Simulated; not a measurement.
# Ru5Mn, r2SCAN: a self-consistent calculation at fixed positions

Program: an electronic-structure code (development build), plane waves with its own PAW datasets. The cell is a known structure type with other elements put in, then strained and with its atoms displaced. It was generated, and needn't be a real material.

## Input

Lengths are in Å, energies in eV and positions fractional. Keys for the starting density, mixing and convergence are left out.

```yaml
crystal:
  lattice:
    - [4.896816, 0.00484, 0.017683]
    - [-2.444217, 4.066949, 0.0206]
    - [0.014508, 0.027893, 4.025201]
  atoms:
    - { symbol: Ru, position: [0.34161, 0.658923, 0.985771] }
    - { symbol: Ru, position: [0.673267, 0.360956, 0.980095] }
    - { symbol: Mn, position: [0.986606, 0.000621, 0.027073] }
    - { symbol: Ru, position: [0.50411, 0.005103, 0.487772] }
    - { symbol: Ru, position: [0.476212, 0.470878, 0.49545] }
    - { symbol: Ru, position: [0.984574, 0.486499, 0.494636] }
kpoints:
  mp_grid: { grid: [4, 5, 5], shift: [0.5, 0.0, 0.5] }
magnetization:
  spin_polarized: false
scf:
  occupations: { method: fermi_dirac, width: 0.0326 }
  lower_state_search: "off"
hamiltonian:
  pseudopotentials: { kind: paw }
  xc: r2scan
basis:
  ecutwfc: 500
```

## Result

- Free energy: -33349.5875 eV per cell, -5558.2646 eV per atom (its zero depends on the PAW datasets)
- Energy extrapolated to zero smearing: -33349.5700 eV per cell
- Valence electrons: 95
- k-points at the start of the run: 50
- Spin: not polarised

Electrons near each atom are the smooth valence density's integral over a sphere (radii in Å: Ru 1.40, Mn 1.40). The spheres may overlap, only waves up to 11 Å⁻¹ are summed, and the values aren't ionic charges.

| Atom | Electrons |
|---|---|
| Ru 1 | 15.83 |
| Ru 2 | 15.96 |
| Mn 3 | 14.30 |
| Ru 4 | 16.14 |
| Ru 5 | 16.17 |
| Ru 6 | 16.07 |

Long-wave Fourier components of the smooth valence density, as its integral over the cell times exp(-iG·r), in electrons:

| h k l | d, Å | Re | Im |
|---|---|---|---|
| 1 0 0 | 4.199 | -12.2 | 1.30 |
| 1 -1 0 | 4.192 | -9.60 | 0.30 |
| 0 1 0 | 4.069 | -13.8 | -2.75 |
| 0 0 1 | 4.025 | -0.12 | -1.15 |
| 1 0 1 | 2.925 | 9.71 | -0.56 |
| 1 -1 -1 | 2.905 | 11.5 | 3.05 |
| 1 -1 1 | 2.902 | 12.4 | -0.45 |
| 1 0 -1 | 2.886 | 9.98 | 3.54 |
| 0 1 1 | 2.882 | 8.21 | 0.40 |
| 0 1 -1 | 2.841 | 7.97 | 6.45 |
| 2 -1 0 | 2.448 | 16.6 | -0.83 |
| 1 1 0 | 2.375 | 15.7 | 0.60 |
| 1 -2 0 | 2.371 | 15.8 | 2.69 |
| 2 0 0 | 2.100 | 20.0 | 4.61 |

This state isn't known to be the ground state.
